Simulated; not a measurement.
# Ag4Cd3, a composed functional: a self-consistent calculation at fixed positions

Program: an electronic-structure code (development build), plane waves with its own PAW datasets. The cell is a crystal's, with a point defect. It was generated, and needn't be a real material.

## Input

Lengths are in Å, energies in eV and positions fractional. Keys for the starting density, mixing and convergence are left out.

```yaml
crystal:
  lattice:
    - [3.224762, 3.241249, -3.238025]
    - [-3.20942, 3.220393, 3.23251]
    - [3.229532, 0.004913, 3.247708]
  atoms:
    - { symbol: Ag, position: [0.999518, 0.018683, 0.028877] }
    - { symbol: Ag, position: [0.505267, 0.518998, 0.991343] }
    - { symbol: Ag, position: [0.768187, 0.270315, 0.511221] }
    - { symbol: Ag, position: [0.223505, 0.740993, 0.488095] }
    - { symbol: Cd, position: [0.232759, 0.242254, 0.487553] }
    - { symbol: Cd, position: [0.501953, 0.999138, 0.02358] }
    - { symbol: Cd, position: [0.004531, 0.510761, 0.991101] }
kpoints:
  mp_grid: { grid: [4, 4, 4], shift: [0.0, 0.0, 0.5] }
magnetization:
  spin_polarized: false
scf:
  occupations: { method: gaussian, width: 0.0247 }
  lower_state_search: "off"
hamiltonian:
  pseudopotentials: { kind: paw }
  xc: { exchange: r2scan, correlation: pbesol }
basis:
  ecutwfc: 500
```

## Result

- Free energy: -55280.2224 eV per cell, -7897.1746 eV per atom (its zero depends on the PAW datasets)
- Energy extrapolated to zero smearing: -55280.2223 eV per cell
- Valence electrons: 136
- k-points at the start of the run: 32
- Spin: not polarised

Electrons near each atom are the smooth valence density's integral over a sphere (radii in Å: Ag 1.40, Cd 1.40). The spheres may overlap, only waves up to 11 Å⁻¹ are summed, and the values aren't ionic charges.

| Atom | Electrons |
|---|---|
| Ag 1 | 18.19 |
| Ag 2 | 18.12 |
| Ag 3 | 18.14 |
| Ag 4 | 18.16 |
| Cd 5 | 18.93 |
| Cd 6 | 18.87 |
| Cd 7 | 18.94 |

Long-wave Fourier components of the smooth valence density, as its integral over the cell times exp(-iG·r), in electrons:

| h k l | d, Å | Re | Im |
|---|---|---|---|
| 1 0 0 | 5.285 | 6.48 | -16.7 |
| 0 1 0 | 5.262 | -2.14 | -15.8 |
| 0 0 1 | 4.580 | 16.2 | -4.88 |
| 1 -1 0 | 4.562 | -16.6 | 1.96 |
| 1 0 -1 | 3.464 | -2.42 | 15.1 |
| 0 1 1 | 3.463 | 1.96 | 9.25 |
| 1 0 1 | 3.459 | -8.65 | 14.2 |
| 0 1 -1 | 3.446 | 1.08 | 21.9 |
| 1 -1 -1 | 3.241 | 10.3 | 4.64 |
| 1 1 0 | 3.231 | 10.1 | -4.56 |
| 1 -1 1 | 3.223 | 10.8 | 1.78 |
| 2 -1 0 | 2.757 | -2.41 | -12.5 |
| 1 -2 0 | 2.747 | 0.75 | 14.7 |
| 1 1 1 | 2.643 | -11.9 | 0.94 |

This state isn't known to be the ground state.
